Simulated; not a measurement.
# Hf4Si4Pd4, r2SCAN: a self-consistent calculation at fixed positions

Program: an electronic-structure code (development build), plane waves with its own PAW datasets. The cell is a slab in vacuum. It was generated, and needn't be a real material.

## Input

Lengths are in Å, energies in eV and positions fractional. Keys for the starting density, mixing and convergence are left out.

```yaml
crystal:
  lattice:
    - [7.615957, 0.0, 0.0]
    - [0.014143, -7.590785, 0.0]
    - [0.0, 0.0, 11.509542]
  atoms:
    - { symbol: Hf, position: [0.190103, 0.120039, 0.140581] }
    - { symbol: Hf, position: [0.676065, 0.648079, 0.113229] }
    - { symbol: Hf, position: [0.332362, 0.683434, 0.277213] }
    - { symbol: Hf, position: [0.817586, 0.269366, 0.250258] }
    - { symbol: Si, position: [0.609651, 0.250036, 0.053978] }
    - { symbol: Si, position: [0.140312, 0.423201, 0.188427] }
    - { symbol: Si, position: [0.869088, 0.88456, 0.193213] }
    - { symbol: Si, position: [0.379733, 0.794548, 0.03083] }
    - { symbol: Pd, position: [0.551662, 0.001183, 0.168357] }
    - { symbol: Pd, position: [0.08614, 0.711041, 0.06408] }
    - { symbol: Pd, position: [0.940175, 0.359962, 0.018612] }
    - { symbol: Pd, position: [0.438483, 0.327116, 0.205515] }
kpoints:
  mp_grid: { grid: [3, 3, 1], shift: [0.5, 0.0, 0.0] }
magnetization:
  spin_polarized: false
scf:
  occupations: { method: fermi_dirac }
  lower_state_search: "off"
hamiltonian:
  pseudopotentials: { kind: paw }
  xc: r2scan
basis:
  ecutwfc: 500
```

## Result

- Free energy: -93423.5018 eV per cell, -7785.2918 eV per atom (its zero depends on the PAW datasets)
- Energy extrapolated to zero smearing: -93423.3382 eV per cell
- Valence electrons: 192
- k-points at the start of the run: 5
- Spin: not polarised

Electrons near each atom are the smooth valence density's integral over a sphere (radii in Å: Hf 1.40, Si 1.40, Pd 1.40). The spheres may overlap, only waves up to 11 Å⁻¹ are summed, and the values aren't ionic charges.

| Atom | Electrons |
|---|---|
| Hf 1 | 23.88 |
| Hf 2 | 23.83 |
| Hf 3 | 23.70 |
| Hf 4 | 23.73 |
| Si 5 | 3.42 |
| Si 6 | 3.70 |
| Si 7 | 3.23 |
| Si 8 | 3.25 |
| Pd 9 | 17.47 |
| Pd 10 | 17.29 |
| Pd 11 | 17.21 |
| Pd 12 | 17.62 |

Long-wave Fourier components of the smooth valence density, as its integral over the cell times exp(-iG·r), in electrons:

| h k l | d, Å | Re | Im |
|---|---|---|---|
| 0 0 1 | 11.509 | 87.3 | -135 |
| 1 0 0 | 7.616 | -6.04 | -3.57 |
| 0 1 0 | 7.591 | -14.8 | -10.1 |
| 1 0 1 | 6.351 | 6.93 | 24.1 |
| 1 0 -1 | 6.351 | 18.2 | -15.9 |
| 0 1 1 | 6.337 | -17.0 | 3.01 |
| 0 1 -1 | 6.337 | 5.72 | -5.45 |
| 0 0 2 | 5.755 | -40.4 | -81.5 |
| 1 1 0 | 5.381 | 9.83 | -30.2 |
| 1 -1 0 | 5.371 | -21.4 | 4.86 |
| 1 1 1 | 4.875 | -36.6 | -36.5 |
| 1 1 -1 | 4.875 | -5.64 | -4.92 |
| 1 -1 1 | 4.867 | 8.52 | -3.62 |
| 1 -1 -1 | 4.867 | -6.87 | -24.1 |

This state isn't known to be the ground state.
